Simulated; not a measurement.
# V2Rb2Br6, RPBE with spin-orbit coupling: a self-consistent calculation at fixed positions

Program: an electronic-structure code (development build), plane waves with its own PAW datasets. The cell is strained, with displaced atoms. It was generated, and needn't be a real material.

## Input

Lengths are in Å, energies in eV and positions fractional. Keys for the starting density, mixing and convergence are left out.

```yaml
crystal:
  lattice:
    - [7.246429, -0.012639, 0.0016]
    - [-3.63416, 6.282231, -0.00878]
    - [0.001357, -0.007811, 6.125196]
  atoms:
    - { symbol: V, position: [0.008519, 0.026193, 0.961182] }
    - { symbol: V, position: [0.980394, 0.00897, 0.507387] }
    - { symbol: Rb, position: [0.260669, 0.569644, 0.744308] }
    - { symbol: Rb, position: [0.657863, 0.359807, 0.193725] }
    - { symbol: Br, position: [0.166394, 0.33173, 0.269033] }
    - { symbol: Br, position: [0.828512, 0.139081, 0.74249] }
    - { symbol: Br, position: [0.673149, 0.830526, 0.266746] }
    - { symbol: Br, position: [0.833257, 0.658805, 0.743309] }
    - { symbol: Br, position: [0.182309, 0.83861, 0.231318] }
    - { symbol: Br, position: [0.339741, 0.181185, 0.732914] }
kpoints:
  mp_grid: { grid: [3, 3, 3], shift: [0.0, 0.0, 0.5] }
magnetization:
  noncollinear: true
  spin_orbit: true
scf:
  occupations: { method: cold, width: 0.0108 }
hamiltonian:
  pseudopotentials: { kind: paw_fr }
  xc: rpbe
basis:
  ecutwfc: 420
```

## Result

- Free energy: -29130.3728 eV per cell, -2913.0373 eV per atom (its zero depends on the PAW datasets)
- Energy extrapolated to zero smearing: -29130.3728 eV per cell
- Valence electrons: 86
- k-points at the start of the run: 14
- Spin: spinor wavefunctions, with every site's spin moment under 0.01 μB

Electrons near each atom are the smooth valence density's integral over a sphere (radii in Å: V 1.40, Rb 1.40, Br 1.40). The spheres may overlap, only waves up to 11 Å⁻¹ are summed, and the values aren't ionic charges.

| Atom | Electrons |
|---|---|
| V 1 | 12.15 |
| V 2 | 12.30 |
| Rb 3 | 7.49 |
| Rb 4 | 7.46 |
| Br 5 | 6.19 |
| Br 6 | 6.39 |
| Br 7 | 6.18 |
| Br 8 | 6.16 |
| Br 9 | 6.11 |
| Br 10 | 6.20 |

Long-wave Fourier components of the smooth valence density, as its integral over the cell times exp(-iG·r), in electrons:

| h k l | d, Å | Re | Im |
|---|---|---|---|
| 1 -1 0 | 6.285 | 24.5 | 3.46 |
| 0 1 0 | 6.276 | 17.7 | -4.85 |
| 1 0 0 | 6.266 | 23.6 | -0.38 |
| 0 0 1 | 6.125 | 0.16 | 3.79 |
| 1 -1 1 | 4.390 | -5.44 | -0.73 |
| 0 1 -1 | 4.389 | -2.94 | -2.81 |
| 1 -1 -1 | 4.383 | 1.66 | -7.06 |
| 1 0 -1 | 4.382 | -3.49 | -5.90 |
| 1 0 1 | 4.378 | 1.28 | 5.39 |
| 0 1 1 | 4.378 | 0.02 | -0.72 |
| 1 -2 0 | 3.629 | 18.9 | 5.32 |
| 2 -1 0 | 3.623 | 20.4 | 7.60 |
| 1 1 0 | 3.618 | 18.2 | 3.11 |
| 2 -2 0 | 3.143 | 0.29 | 5.52 |

This state isn't known to be the ground state.
